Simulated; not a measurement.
# Ca2C2O6, a composed functional: a self-consistent calculation at fixed positions

Program: an electronic-structure code (development build), plane waves with its own PAW datasets. The cell matches entry 9016200 of the Crystallography Open Database, at 0.964 times its volume per atom.

## Input

Lengths are in Å, energies in eV and positions fractional. Keys for the starting density, mixing and convergence are left out.

```yaml
crystal:
  lattice:
    - [2.45771259, 1.41896017, 5.68792253]
    - [-2.45771259, 1.41896017, 5.68792253]
    - [0.0, -2.83792034, 5.68792253]
  atoms:
    - { symbol: Ca, position: [0.0, 0.0, 0.0] }
    - { symbol: Ca, position: [0.5, 0.5, 0.5] }
    - { symbol: C, position: [0.25, 0.25, 0.25] }
    - { symbol: C, position: [0.75, 0.75, 0.75] }
    - { symbol: O, position: [0.508, 0.992, 0.25] }
    - { symbol: O, position: [0.25, 0.508, 0.992] }
    - { symbol: O, position: [0.992, 0.25, 0.508] }
    - { symbol: O, position: [0.492, 0.008, 0.75] }
    - { symbol: O, position: [0.75, 0.492, 0.008] }
    - { symbol: O, position: [0.008, 0.75, 0.492] }
kpoints:
  mp_grid: { grid: [4, 4, 4], shift: [0.5, 0.5, 0.5] }
magnetization:
  spin_polarized: false
scf:
  occupations: { method: cold, width: 0.186 }
  lower_state_search: "off"
hamiltonian:
  pseudopotentials: { kind: paw }
  xc: { exchange: { pbe: 0.49, slater: 0.51 }, correlation: pbesol }
basis:
  ecutwfc: 420
```

## Result

- Free energy: -7422.8847 eV per cell, -742.2885 eV per atom (its zero depends on the PAW datasets)
- Energy extrapolated to zero smearing: -7422.8847 eV per cell
- Valence electrons: 64
- k-points at the start of the run: 10
- Spin: not polarised

Electrons near each atom are the smooth valence density's integral over a sphere (radii in Å: Ca 1.40, C 1.06, O 0.95). The spheres may overlap, only waves up to 11 Å⁻¹ are summed, and the values aren't ionic charges.

| Atom | Electrons |
|---|---|
| Ca 1 | 8.60 |
| Ca 2 | 8.60 |
| C 3 | 6.19 |
| C 4 | 6.19 |
| O 5 | 5.99 |
| O 6 | 5.99 |
| O 7 | 5.99 |
| O 8 | 5.99 |
| O 9 | 5.99 |
| O 10 | 5.99 |

Long-wave Fourier components of the smooth valence density, as its integral over the cell times exp(-iG·r), in electrons:

| h k l | d, Å | Re | Im |
|---|---|---|---|
| 1 0 1 | 3.809 | -0.65 | 0.00 |
| 0 1 1 | 3.809 | -0.65 | 0.00 |
| 1 1 0 | 3.809 | -0.65 | 0.00 |
| 2 1 1 | 3.013 | 23.4 | 0.00 |
| 1 2 1 | 3.013 | 23.4 | 0.00 |
| 1 1 2 | 3.013 | 23.4 | 0.00 |
| 2 2 2 | 2.844 | -19.2 | 0.00 |
| 1 -1 0 | 2.458 | 3.94 | 0.00 |
| 1 0 -1 | 2.458 | 3.94 | 0.00 |
| 0 1 -1 | 2.458 | 3.94 | 0.00 |
| 0 2 1 | 2.256 | 14.8 | 0.00 |
| 2 0 1 | 2.256 | -14.8 | 0.00 |
| 1 0 2 | 2.256 | 14.8 | 0.00 |
| 1 2 0 | 2.256 | -14.8 | 0.00 |

This state isn't known to be the ground state.
